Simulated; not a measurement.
# SnTaCo2, PBE with spin-orbit coupling: a self-consistent calculation at fixed positions

Program: an electronic-structure code (development build), plane waves with its own PAW datasets. The cell is a known structure type with other elements put in, then strained and with its atoms displaced. It was generated, and needn't be a real material.

## Input

Lengths are in Å, energies in eV and positions fractional. Keys for the starting density, mixing and convergence are left out.

```yaml
crystal:
  lattice:
    - [0.075747, 2.90295, 2.941925]
    - [3.00974, 0.027186, 2.990486]
    - [3.170525, 3.112295, -0.133598]
  atoms:
    - { symbol: Sn, position: [0.988535, 0.998369, 0.014774] }
    - { symbol: Ta, position: [0.51315, 0.492017, 0.495789] }
    - { symbol: Co, position: [0.255435, 0.23649, 0.257317] }
    - { symbol: Co, position: [0.745378, 0.755033, 0.756102] }
kpoints:
  mp_grid: { grid: [5, 5, 5], shift: [0.0, 0.0, 0.5] }
magnetization:
  noncollinear: true
  spin_orbit: true
scf:
  occupations: { method: fermi_dirac }
hamiltonian:
  pseudopotentials: { kind: paw_fr }
  xc: pbe
basis:
  ecutwfc: 420
```

## Result

- Free energy: -26234.1402 eV per cell, -6558.5351 eV per atom (its zero depends on the PAW datasets)
- Energy extrapolated to zero smearing: -26234.0664 eV per cell
- Valence electrons: 61
- k-points at the start of the run: 63
- Spin: spinor wavefunctions, with every site's spin moment under 0.01 μB

Electrons near each atom are the smooth valence density's integral over a sphere (radii in Å: Sn 1.40, Ta 1.40, Co 1.39). The spheres may overlap, only waves up to 11 Å⁻¹ are summed, and the values aren't ionic charges.

| Atom | Electrons |
|---|---|
| Sn 1 | 12.74 |
| Ta 2 | 11.39 |
| Co 3 | 17.17 |
| Co 4 | 17.13 |

Long-wave Fourier components of the smooth valence density, as its integral over the cell times exp(-iG·r), in electrons:

| h k l | d, Å | Re | Im |
|---|---|---|---|
| 0 0 1 | 3.688 | 1.31 | -1.10 |
| 1 1 1 | 3.478 | 0.88 | -0.04 |
| 0 1 0 | 3.438 | 3.10 | -0.25 |
| 1 0 0 | 3.362 | 0.68 | 1.27 |
| 0 1 1 | 3.045 | -10.6 | 0.24 |
| 1 1 0 | 3.028 | -10.6 | -0.16 |
| 1 0 1 | 2.983 | -10.6 | 0.60 |
| 1 1 2 | 2.218 | 30.9 | -1.79 |
| 0 1 -1 | 2.191 | 30.5 | 2.12 |
| 1 0 -1 | 2.174 | 30.2 | 1.33 |
| 1 2 1 | 2.121 | 29.5 | 0.34 |
| 2 1 1 | 2.065 | 28.7 | -0.39 |
| 1 -1 0 | 2.053 | 28.4 | -0.71 |
| 0 1 2 | 1.896 | 0.81 | -1.11 |

A later search on this cell and these settings reached a state 5.6 meV per atom lower, so the state above isn't the ground state.
